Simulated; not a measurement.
# TbTe, r2SCAN: a self-consistent calculation at fixed positions

Program: an electronic-structure code (development build), plane waves with its own PAW datasets. The cell is a known structure type with other elements put in, then strained and with its atoms displaced. It was generated, and needn't be a real material.

## Input

Lengths are in Å, energies in eV and positions fractional. Keys for the starting density, mixing and convergence are left out.

```yaml
crystal:
  lattice:
    - [0.123272, 2.964784, 3.04762]
    - [3.07476, 0.026786, 3.144106]
    - [3.009898, 2.996408, 0.091648]
  atoms:
    - { symbol: Tb, position: [0.01243, 0.98191, 0.985303] }
    - { symbol: Te, position: [0.463942, 0.507068, 0.501727] }
kpoints:
  mp_grid: { grid: [5, 5, 5], shift: [0.5, 0.5, 0.5] }
magnetization:
  spin_polarized: false
scf:
  occupations: { method: fermi_dirac }
hamiltonian:
  pseudopotentials: { kind: paw }
  xc: r2scan
basis:
  ecutwfc: 500
```

## Result

- Free energy: -16949.3867 eV per cell, -8474.6933 eV per atom (its zero depends on the PAW datasets)
- Energy extrapolated to zero smearing: -16949.3035 eV per cell
- Valence electrons: 35
- k-points at the start of the run: 63
- Spin: not polarised

Electrons near each atom are the smooth valence density's integral over a sphere (radii in Å: Tb 1.40, Te 1.40). The spheres may overlap, only waves up to 11 Å⁻¹ are summed, and the values aren't ionic charges.

| Atom | Electrons |
|---|---|
| Tb 1 | 16.95 |
| Te 2 | 14.42 |

Long-wave Fourier components of the smooth valence density, as the integral over the cell of the density times exp(-iG·r), in electrons:

| h k l | d, Å | Re | Im |
|---|---|---|---|
| 1 1 1 | 3.554 | 2.29 | -0.18 |
| 0 1 0 | 3.511 | 2.17 | 1.96 |
| 0 0 1 | 3.415 | 2.19 | 1.29 |
| 1 0 0 | 3.366 | 2.48 | -3.34 |
| 1 1 0 | 3.046 | 21.2 | 2.15 |
| 0 1 1 | 2.976 | 20.7 | 1.85 |
| 1 0 1 | 2.967 | 20.6 | 2.16 |
| 1 2 1 | 2.198 | 15.1 | 2.93 |
| 0 1 -1 | 2.128 | 14.8 | -0.04 |
| 2 1 1 | 2.122 | 14.3 | 2.92 |
| 1 1 2 | 2.122 | 14.5 | 2.85 |
| 1 -1 0 | 2.081 | 14.0 | 0.13 |
| 1 0 -1 | 2.065 | 14.0 | 0.10 |
| 2 2 1 | 1.863 | 1.92 | -0.70 |

This state isn't known to be the ground state. Spin polarisation was switched off, and a magnetic state may lie much lower.
